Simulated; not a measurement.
# Tl5B10O20Br5, r2SCAN: a self-consistent calculation at fixed positions

Program: an electronic-structure code (development build), plane waves with its own PAW datasets. The cell is a slab in vacuum. It was generated, and needn't be a real material.

## Input

Lengths are in Å, energies in eV and positions fractional. Keys for the starting density, mixing and convergence are left out.

```yaml
crystal:
  lattice:
    - [8.328229, 0.0, 0.0]
    - [0.093433, 3.455479, 0.0]
    - [0.0, 0.0, 24.998228]
  atoms:
    - { symbol: Tl, position: [0.995747, 0.997289, 0.035048] }
    - { symbol: Tl, position: [0.97242, 0.961573, 0.174689] }
    - { symbol: Tl, position: [0.942517, 0.936106, 0.315847] }
    - { symbol: Tl, position: [0.917854, 0.885867, 0.453597] }
    - { symbol: Tl, position: [0.896892, 0.864775, 0.593664] }
    - { symbol: B, position: [0.706438, 0.471926, 0.106739] }
    - { symbol: B, position: [0.684235, 0.435198, 0.246293] }
    - { symbol: B, position: [0.66292, 0.406474, 0.383659] }
    - { symbol: B, position: [0.636689, 0.374265, 0.526117] }
    - { symbol: B, position: [0.613879, 0.356202, 0.663909] }
    - { symbol: B, position: [0.250779, 0.46219, 0.103841] }
    - { symbol: B, position: [0.223194, 0.448244, 0.245756] }
    - { symbol: B, position: [0.206608, 0.396947, 0.384688] }
    - { symbol: B, position: [0.178721, 0.383733, 0.524821] }
    - { symbol: B, position: [0.150701, 0.348576, 0.664834] }
    - { symbol: O, position: [0.852133, 0.480826, 0.034072] }
    - { symbol: O, position: [0.830597, 0.473236, 0.174948] }
    - { symbol: O, position: [0.796001, 0.417397, 0.315597] }
    - { symbol: O, position: [0.778659, 0.387631, 0.456213] }
    - { symbol: O, position: [0.753176, 0.355978, 0.593447] }
    - { symbol: O, position: [0.837396, 0.967146, 0.104937] }
    - { symbol: O, position: [0.811094, 0.943391, 0.245788] }
    - { symbol: O, position: [0.786737, 0.897885, 0.38397] }
    - { symbol: O, position: [0.76166, 0.878853, 0.523298] }
    - { symbol: O, position: [0.74177, 0.844088, 0.662266] }
    - { symbol: O, position: [0.138391, 0.493605, 0.034585] }
    - { symbol: O, position: [0.116459, 0.466891, 0.173833] }
    - { symbol: O, position: [0.093804, 0.419838, 0.314851] }
    - { symbol: O, position: [0.064372, 0.388341, 0.455497] }
    - { symbol: O, position: [0.049088, 0.363088, 0.594506] }
    - { symbol: O, position: [0.12442, 0.969489, 0.105913] }
    - { symbol: O, position: [0.101434, 0.939751, 0.245094] }
    - { symbol: O, position: [0.083751, 0.901249, 0.383876] }
    - { symbol: O, position: [0.053726, 0.886188, 0.524401] }
    - { symbol: O, position: [0.032733, 0.828198, 0.664301] }
    - { symbol: Br, position: [0.489858, 0.991277, 0.035909] }
    - { symbol: Br, position: [0.470198, 0.944126, 0.176021] }
    - { symbol: Br, position: [0.449114, 0.917752, 0.314359] }
    - { symbol: Br, position: [0.42323, 0.882929, 0.45446] }
    - { symbol: Br, position: [0.399547, 0.872714, 0.592874] }
kpoints:
  mp_grid: { grid: [2, 5, 1], shift: [0.0, 0.5, 0.0] }
magnetization:
  spin_polarized: false
scf:
  occupations: { method: fermi_dirac }
  lower_state_search: "off"
hamiltonian:
  pseudopotentials: { kind: paw }
  xc: r2scan
basis:
  ecutwfc: 500
```

## Result

- Free energy: -84110.1782 eV per cell, -2102.7545 eV per atom (its zero depends on the PAW datasets)
- Energy extrapolated to zero smearing: -84109.7367 eV per cell
- Valence electrons: 250
- k-points at the start of the run: 6
- Spin: not polarised

Electrons near each atom are the smooth valence density's integral over a sphere (radii in Å: Tl 1.40, B 1.15, O 0.95, Br 1.40). The spheres may overlap, only waves up to 11 Å⁻¹ are summed, and the values aren't ionic charges.

| Atom | Electrons |
|---|---|
| Tl 1 | 11.71 |
| Tl 2 | 11.97 |
| Tl 3 | 11.93 |
| Tl 4 | 11.95 |
| Tl 5 | 11.89 |
| B 6 | 1.86 |
| B 7 | 1.91 |
| B 8 | 1.92 |
| B 9 | 1.93 |
| B 10 | 1.86 |
| B 11 | 1.90 |
| B 12 | 1.93 |
| B 13 | 1.92 |
| B 14 | 1.92 |
| B 15 | 1.95 |
| O 16 | 5.56 |
| O 17 | 5.64 |
| O 18 | 5.66 |
| O 19 | 5.64 |
| O 20 | 5.65 |
| O 21 | 5.61 |
| O 22 | 5.62 |
| O 23 | 5.65 |
| O 24 | 5.63 |
| O 25 | 5.44 |
| O 26 | 5.59 |
| O 27 | 5.64 |
| O 28 | 5.63 |
| O 29 | 5.63 |
| O 30 | 5.63 |
| O 31 | 5.66 |
| O 32 | 5.63 |
| O 33 | 5.62 |
| O 34 | 5.62 |
| O 35 | 5.48 |
| Br 36 | 5.84 |
| Br 37 | 5.90 |
| Br 38 | 5.90 |
| Br 39 | 5.89 |
| Br 40 | 5.89 |

Long-wave Fourier components of the smooth valence density, as its integral over the cell times exp(-iG·r), in electrons:

| h k l | d, Å | Re | Im |
|---|---|---|---|
| 0 0 1 | 24.998 | -49.7 | -78.2 |
| 0 0 2 | 12.499 | 23.9 | -48.6 |
| 0 0 3 | 8.333 | 11.6 | -0.96 |
| 1 0 0 | 8.325 | 86.1 | 33.1 |
| 1 0 1 | 7.899 | -8.73 | -50.4 |
| 1 0 -1 | 7.899 | -15.4 | 10.9 |
| 1 0 2 | 6.929 | 12.8 | -12.7 |
| 1 0 -2 | 6.929 | 3.09 | 20.9 |
| 0 0 4 | 6.250 | -10.4 | -15.4 |
| 1 0 3 | 5.889 | -1.44 | -1.07 |
| 1 0 -3 | 5.889 | 8.46 | 4.46 |
| 0 0 5 | 5.000 | 12.2 | -21.4 |
| 1 0 4 | 4.998 | -2.42 | -9.62 |
| 1 0 -4 | 4.998 | -3.08 | 1.54 |

This state isn't known to be the ground state.
